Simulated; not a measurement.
# O6Ge2Cu2, a composed functional: a self-consistent calculation at fixed positions

Program: an electronic-structure code (development build), plane waves with its own PAW datasets. The cell is a slab in vacuum. It was generated, and needn't be a real material.

## Input

Lengths are in Å, energies in eV and positions fractional. Keys for the starting density, mixing and convergence are left out.

```yaml
crystal:
  lattice:
    - [8.656519, 0.0, 0.0]
    - [0.339158, -4.720998, 0.0]
    - [0.0, 0.0, 18.92832756]
  atoms:
    - { symbol: O, position: [0.135836, 0.823022, 0.46345217] }
    - { symbol: O, position: [0.671743, 0.239284, 0.45251182] }
    - { symbol: O, position: [0.999959, 0.243826, 0.54470471] }
    - { symbol: O, position: [0.506855, 0.69535, 0.53731666] }
    - { symbol: Ge, position: [0.994215, 0.107839, 0.45189615] }
    - { symbol: Ge, position: [0.502305, 0.97732, 0.4513803] }
    - { symbol: Cu, position: [0.259898, 0.545743, 0.53771441], spin: 1.0 }
    - { symbol: Cu, position: [0.753636, 0.490691, 0.55093761], spin: 1.0 }
    - { symbol: O, position: [0.846269, 0.847969, 0.44906239] }
    - { symbol: O, position: [0.330959, 0.171807, 0.44996228] }
kpoints:
  mp_grid: { grid: [2, 4, 1], shift: [0.5, 0.5, 0.0] }
magnetization:
  spin_polarized: true
scf:
  occupations: { method: fermi_dirac }
hamiltonian:
  pseudopotentials: { kind: paw }
  xc: { exchange: { pbe: 0.28, rpw86: 0.72 }, correlation: lyp }
efield:
  axis: 3
  dipole_correction: true
basis:
  ecutwfc: 420
```

## Result

- Free energy: -25347.9615 eV per cell, -2534.7961 eV per atom (its zero depends on the PAW datasets)
- Energy extrapolated to zero smearing: -25347.8705 eV per cell
- Valence electrons: 102
- k-points at the start of the run: 4
- Spin: collinear
- Total spin moment of the cell: about -0.2 μB

Electrons near each atom are the smooth valence density's integral over a sphere (radii in Å: O 0.95, Ge 1.40, Cu 1.40). The spheres may overlap, only waves up to 11 Å⁻¹ are summed, and the values aren't ionic charges. The spin moments are the program's own, from other spheres that don't overlap.

| Atom | Electrons | Spin moment, μB |
|---|---|---|
| O 1 | 5.52 | 0.39 |
| O 2 | 5.37 | -0.42 |
| O 3 | 5.46 | -0.03 |
| O 4 | 5.41 | -0.01 |
| Ge 5 | 13.70 | -0.01 |
| Ge 6 | 13.40 | 0.00 |
| Cu 7 | 17.84 | 0.16 |
| Cu 8 | 17.83 | -0.12 |
| O 9 | 5.41 | -0.33 |
| O 10 | 5.58 | 0.15 |

Long-wave Fourier components of the smooth valence density, as the integral over the cell of the density times exp(-iG·r), in electrons:

| h k l | d, Å | Re | Im |
|---|---|---|---|
| 0 0 1 | 18.928 | -96.9 | -1.73 |
| 0 0 2 | 9.464 | 82.5 | 2.88 |
| 1 0 0 | 8.634 | 0.88 | 1.39 |
| 1 0 1 | 7.856 | -1.68 | -0.87 |
| 1 0 -1 | 7.856 | 0.05 | -0.77 |
| 1 0 2 | 6.379 | 2.09 | -0.59 |
| 1 0 -2 | 6.379 | -0.85 | -0.91 |
| 0 0 3 | 6.309 | -61.2 | -3.05 |
| 1 0 3 | 5.094 | -1.97 | 2.59 |
| 1 0 -3 | 5.094 | 1.29 | 3.34 |
| 0 0 4 | 4.732 | 36.5 | 2.21 |
| 0 1 0 | 4.721 | -5.60 | -3.00 |
| 0 1 1 | 4.581 | 2.91 | -14.9 |
| 0 1 -1 | 4.581 | 8.25 | 20.2 |

This state isn't known to be the ground state.
